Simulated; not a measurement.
# Ga2V6As2, HSE06: a self-consistent calculation at fixed positions

Program: an electronic-structure code (development build), plane waves with its own PAW datasets. The cell is a known structure type with other elements put in, at an estimated volume. It was generated, and needn't be a real material.

## Input

Lengths are in Å, energies in eV and positions fractional. Keys for the starting density, mixing and convergence are left out.

```yaml
crystal:
  lattice:
    - [3.334953, 0.0, 0.0]
    - [1.667476, -5.405438, 0.0]
    - [0.0, 0.0, -8.208376]
  atoms:
    - { symbol: Ga, position: [0.5, 0.0, 0.0] }
    - { symbol: Ga, position: [0.5, 0.0, 0.5] }
    - { symbol: V, position: [0.1283, 0.7434, 0.948] }
    - { symbol: V, position: [0.8717, 0.2566, 0.448] }
    - { symbol: V, position: [0.8717, 0.2566, 0.052] }
    - { symbol: V, position: [0.1283, 0.7434, 0.552] }
    - { symbol: As, position: [0.756, 0.488, 0.75] }
    - { symbol: As, position: [0.244, 0.512, 0.25] }
    - { symbol: V, position: [0.452, 0.096, 0.75] }
    - { symbol: V, position: [0.548, 0.904, 0.25] }
kpoints:
  mp_grid: { grid: [4, 2, 2], shift: [0, 0, 0] }
magnetization:
  spin_polarized: false
scf:
  occupations: { method: fermi_dirac }
hamiltonian:
  pseudopotentials: { kind: paw }
  xc: hse06
basis:
  ecutwfc: 420
```

## Result

The hybrid ran on the mesh above. Its free energy and density were then corrected to a 6×4×3 mesh, by adding the change that a PBE run showed between the two meshes.

- Free energy: -34740.5249 eV per cell, -3474.0525 eV per atom (its zero depends on the PAW datasets)
- Valence electrons: 134
- k-points at the start of the run: 12
- Spin: not polarised

Electrons near each atom are the smooth valence density's integral over a sphere (radii in Å: Ga 1.40, V 1.40, As 1.40). The spheres may overlap, only waves up to 11 Å⁻¹ are summed, and the values aren't ionic charges.

| Atom | Electrons |
|---|---|
| Ga 1 | 13.82 |
| Ga 2 | 13.82 |
| V 3 | 12.35 |
| V 4 | 12.35 |
| V 5 | 12.35 |
| V 6 | 12.35 |
| As 7 | 14.20 |
| As 8 | 14.20 |
| V 9 | 12.51 |
| V 10 | 12.51 |

Long-wave Fourier components of the smooth valence density, as its integral over the cell times exp(-iG·r), in electrons:

| h k l | d, Å | Re | Im |
|---|---|---|---|
| 0 1 0 | 5.405 | 13.7 | 0.00 |
| 0 1 1 | 4.514 | 0.27 | 0.00 |
| 0 1 -1 | 4.514 | -0.27 | 0.00 |
| 0 0 2 | 4.104 | 9.28 | 0.00 |
| 0 1 2 | 3.269 | 24.7 | 0.00 |
| 0 1 -2 | 3.269 | 24.7 | 0.00 |
| 1 0 0 | 3.187 | -10.6 | 0.00 |
| 1 1 0 | 3.187 | -10.6 | 0.00 |
| 1 0 1 | 2.971 | -7.42 | 0.00 |
| 1 0 -1 | 2.971 | 7.42 | 0.00 |
| 1 1 1 | 2.971 | 7.42 | 0.00 |
| 1 1 -1 | 2.971 | -7.42 | 0.00 |
| 0 2 0 | 2.703 | 10.9 | 0.00 |
| 0 2 1 | 2.567 | 11.7 | 0.00 |

This state isn't known to be the ground state.
